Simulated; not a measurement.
# SeBC3OH3, r2SCAN: a self-consistent calculation at fixed positions

Program: an electronic-structure code (development build), plane waves with its own PAW datasets. The system is an isolated atom, molecule or cluster in a periodic box.

## Input

Lengths are in Å, energies in eV and positions fractional. Keys for the starting density, mixing and convergence are left out.

```yaml
crystal:
  lattice:
    - [11.592295, 0.0, 0.0]
    - [0.0, 13.312025, 0.0]
    - [0.0, 0.0, 12.959293]
  atoms:
    - { symbol: Se, position: [0.364940977, 0.307157359, 0.521368801], spin: 0.1667 }
    - { symbol: B, position: [0.436561271, 0.402792127, 0.452288225], spin: 0.1667 }
    - { symbol: C, position: [0.499050049, 0.488525451, 0.388665868], spin: 0.1667 }
    - { symbol: C, position: [0.550501828, 0.563533094, 0.467035083], spin: 0.1667 }
    - { symbol: C, position: [0.591307894, 0.624745262, 0.528589489], spin: 0.1667 }
    - { symbol: O, position: [0.635059023, 0.692842641, 0.599639426], spin: 0.1667 }
    - { symbol: H, position: [0.44282256, 0.527075162, 0.340167293] }
    - { symbol: H, position: [0.568440395, 0.45833118, 0.345100631] }
    - { symbol: H, position: [0.582185505, 0.69026246, 0.659832707] }
kpoints:
  mp_grid: { grid: [1, 1, 1], shift: [0.0, 0.0, 0.0] }
magnetization:
  spin_polarized: true
scf:
  occupations: { method: fermi_dirac, width: 0.0524 }
hamiltonian:
  pseudopotentials: { kind: paw }
  xc: r2scan
basis:
  ecutwfc: 500
total_charge: -1
```

## Result

- Free energy: -7002.7887 eV per cell, -778.0876 eV per atom (its zero depends on the PAW datasets)
- Energy extrapolated to zero smearing: -7002.7672 eV per cell
- Valence electrons: 41
- k-points at the start of the run: 1
- Spin: collinear
- Total spin moment of the cell: about 1.0 μB

Electrons near each atom are the smooth valence density's integral over a sphere (radii in Å: Se 1.40, B 1.15, C 1.06, O 0.95, H 0.66). The spheres may overlap, only waves up to 11 Å⁻¹ are summed, and the values aren't ionic charges. The spin moments are the program's own, from other spheres that don't overlap.

| Atom | Electrons | Spin moment, μB |
|---|---|---|
| Se 1 | 15.22 | 0.00 |
| B 2 | 3.10 | 0.06 |
| C 3 | 4.62 | 0.00 |
| C 4 | 4.44 | 0.00 |
| C 5 | 4.65 | 0.01 |
| O 6 | 5.93 | 0.00 |
| H 7 | 0.93 | 0.00 |
| H 8 | 0.90 | 0.00 |
| H 9 | 0.98 | 0.00 |

Long-wave Fourier components of the smooth valence density, as its integral over the cell times exp(-iG·r), in electrons:

| h k l | d, Å | Re | Im |
|---|---|---|---|
| 0 1 0 | 13.312 | -22.4 | -5.99 |
| 0 0 1 | 12.959 | -35.4 | 1.33 |
| 1 0 0 | 11.592 | -30.2 | -4.58 |
| 0 1 1 | 9.286 | 16.5 | 9.61 |
| 0 1 -1 | 9.286 | 22.1 | 4.48 |
| 1 1 0 | 8.742 | 0.46 | 3.98 |
| 1 -1 0 | 8.742 | 35.8 | -2.72 |
| 1 0 1 | 8.640 | 24.5 | 5.89 |
| 1 0 -1 | 8.640 | 28.2 | 4.90 |
| 1 1 1 | 7.247 | 3.52 | -12.2 |
| 1 1 -1 | 7.247 | -2.01 | 2.19 |
| 1 -1 1 | 7.247 | -33.0 | 4.20 |
| 1 -1 -1 | 7.247 | -30.3 | 1.96 |
| 0 2 0 | 6.656 | -7.48 | 2.31 |

This state isn't known to be the ground state.
